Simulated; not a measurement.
# La2B4, PBEsol: a self-consistent calculation at fixed positions

Program: an electronic-structure code (development build), plane waves with its own PAW datasets. The cell is a known structure type with other elements put in, at an estimated volume. It was generated, and needn't be a real material.

## Input

Lengths are in Å, energies in eV and positions fractional. Keys for the starting density, mixing and convergence are left out.

```yaml
crystal:
  lattice:
    - [5.575067, 0.0, 0.0]
    - [0.0, 3.418359, 0.0]
    - [0.0, 0.0, 4.875208]
  atoms:
    - { symbol: La, position: [0.25, 0.25, 0.1535] }
    - { symbol: La, position: [0.75, 0.75, 0.8465] }
    - { symbol: B, position: [0.058, 0.25, 0.632] }
    - { symbol: B, position: [0.442, 0.25, 0.632] }
    - { symbol: B, position: [0.558, 0.75, 0.368] }
    - { symbol: B, position: [0.942, 0.75, 0.368] }
kpoints:
  mp_grid: { grid: [3, 5, 4], shift: [0.5, 0.5, 0.5] }
magnetization:
  spin_polarized: false
scf:
  occupations: { method: fermi_dirac }
  lower_state_search: "off"
hamiltonian:
  pseudopotentials: { kind: paw }
  xc: pbesol
basis:
  ecutwfc: 420
```

## Result

- Free energy: -12928.4390 eV per cell, -2154.7398 eV per atom (its zero depends on the PAW datasets)
- Energy extrapolated to zero smearing: -12928.3630 eV per cell
- Valence electrons: 34
- k-points at the start of the run: 12
- Spin: not polarised

Electrons near each atom are the smooth valence density's integral over a sphere (radii in Å: La 1.40, B 1.15). The spheres may overlap, only waves up to 11 Å⁻¹ are summed, and the values aren't ionic charges.

| Atom | Electrons |
|---|---|
| La 1 | 8.53 |
| La 2 | 8.53 |
| B 3 | 2.58 |
| B 4 | 2.58 |
| B 5 | 2.58 |
| B 6 | 2.58 |

Long-wave Fourier components of the smooth valence density, as its integral over the cell times exp(-iG·r), in electrons:

| h k l | d, Å | Re | Im |
|---|---|---|---|
| 0 0 1 | 4.875 | 2.08 | 0.00 |
| 1 0 1 | 3.670 | -7.15 | 0.00 |
| 1 0 -1 | 3.670 | 7.15 | 0.00 |
| 1 1 0 | 2.914 | -9.55 | 0.00 |
| 1 -1 0 | 2.914 | 9.55 | 0.00 |
| 0 1 1 | 2.799 | -2.15 | 0.00 |
| 0 1 -1 | 2.799 | 2.15 | 0.00 |
| 2 0 0 | 2.788 | -3.42 | 0.00 |
| 1 1 1 | 2.501 | -2.42 | 0.00 |
| 1 1 -1 | 2.501 | -2.42 | 0.00 |
| 1 -1 1 | 2.501 | 2.42 | 0.00 |
| 1 -1 -1 | 2.501 | 2.42 | 0.00 |
| 0 0 2 | 2.438 | -2.30 | 0.00 |
| 2 0 1 | 2.420 | -4.50 | 0.00 |

This state isn't known to be the ground state.
